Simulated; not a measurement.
# P2Pt2Ba, PBE0 with spin-orbit coupling: a self-consistent calculation at fixed positions

Program: an electronic-structure code (development build), plane waves with its own PAW datasets. The cell is a known structure type with other elements put in, then strained and with its atoms displaced. It was generated, and needn't be a real material.

## Input

Lengths are in Å, energies in eV and positions fractional. Keys for the starting density, mixing and convergence are left out.

```yaml
crystal:
  lattice:
    - [-0.000124, 3.96581, -0.000289]
    - [3.963965, -0.000124, -0.001753]
    - [1.984712, 1.983303, -6.315022]
  atoms:
    - { symbol: P, position: [0.281056, 0.376095, 0.27695] }
    - { symbol: P, position: [0.741575, 0.607823, 0.755016] }
    - { symbol: Pt, position: [0.776421, 0.202448, 0.487039] }
    - { symbol: Pt, position: [0.279672, 0.773217, 0.493195] }
    - { symbol: Ba, position: [0.982354, 0.03539, 0.998766] }
kpoints:
  mp_grid: { grid: [3, 3, 2], shift: [0, 0, 0] }
magnetization:
  noncollinear: true
  spin_orbit: true
scf:
  occupations: { method: methfessel_paxton, width: 0.0143 }
hamiltonian:
  pseudopotentials: { kind: paw_fr }
  xc: pbe0
basis:
  ecutwfc: 420
```

## Result

The hybrid ran on the mesh above. Its free energy and density were then corrected to a 5×5×3 mesh, by adding the change that a PBE run showed between the two meshes.

- Free energy: -32534.4940 eV per cell, -6506.8988 eV per atom (its zero depends on the PAW datasets)
- Valence electrons: 56
- k-points at the start of the run: 10
- Spin: spinor wavefunctions, with every site's spin moment under 0.01 μB

Electrons near each atom are the smooth valence density's integral over a sphere (radii in Å: P 1.39, Pt 1.40, Ba 1.40). The spheres may overlap, only waves up to 11 Å⁻¹ are summed, and the values aren't ionic charges.

| Atom | Electrons |
|---|---|
| P 1 | 5.19 |
| P 2 | 4.72 |
| Pt 3 | 17.35 |
| Pt 4 | 17.24 |
| Ba 5 | 7.46 |

Long-wave Fourier components of the smooth valence density, as its integral over the cell times exp(-iG·r), in electrons:

| h k l | d, Å | Re | Im |
|---|---|---|---|
| 0 0 1 | 6.314 | -24.7 | -1.83 |
| 1 0 1 | 3.784 | 0.49 | 1.37 |
| 1 0 0 | 3.784 | 4.01 | 0.71 |
| 0 1 1 | 3.783 | -4.63 | -1.80 |
| 0 1 0 | 3.781 | 6.49 | -0.83 |
| 0 0 2 | 3.157 | 22.3 | 3.76 |
| 0 1 2 | 2.887 | 10.9 | 0.06 |
| 1 0 2 | 2.887 | 2.75 | 0.24 |
| 1 0 -1 | 2.886 | 6.04 | 0.50 |
| 0 1 -1 | 2.885 | 1.01 | -0.40 |
| 1 -1 0 | 2.804 | -14.2 | 5.66 |
| 1 1 1 | 2.804 | -14.2 | 0.16 |
| 1 1 2 | 2.563 | 21.1 | -0.07 |
| 1 -1 -1 | 2.563 | 17.6 | -4.77 |

This state isn't known to be the ground state.
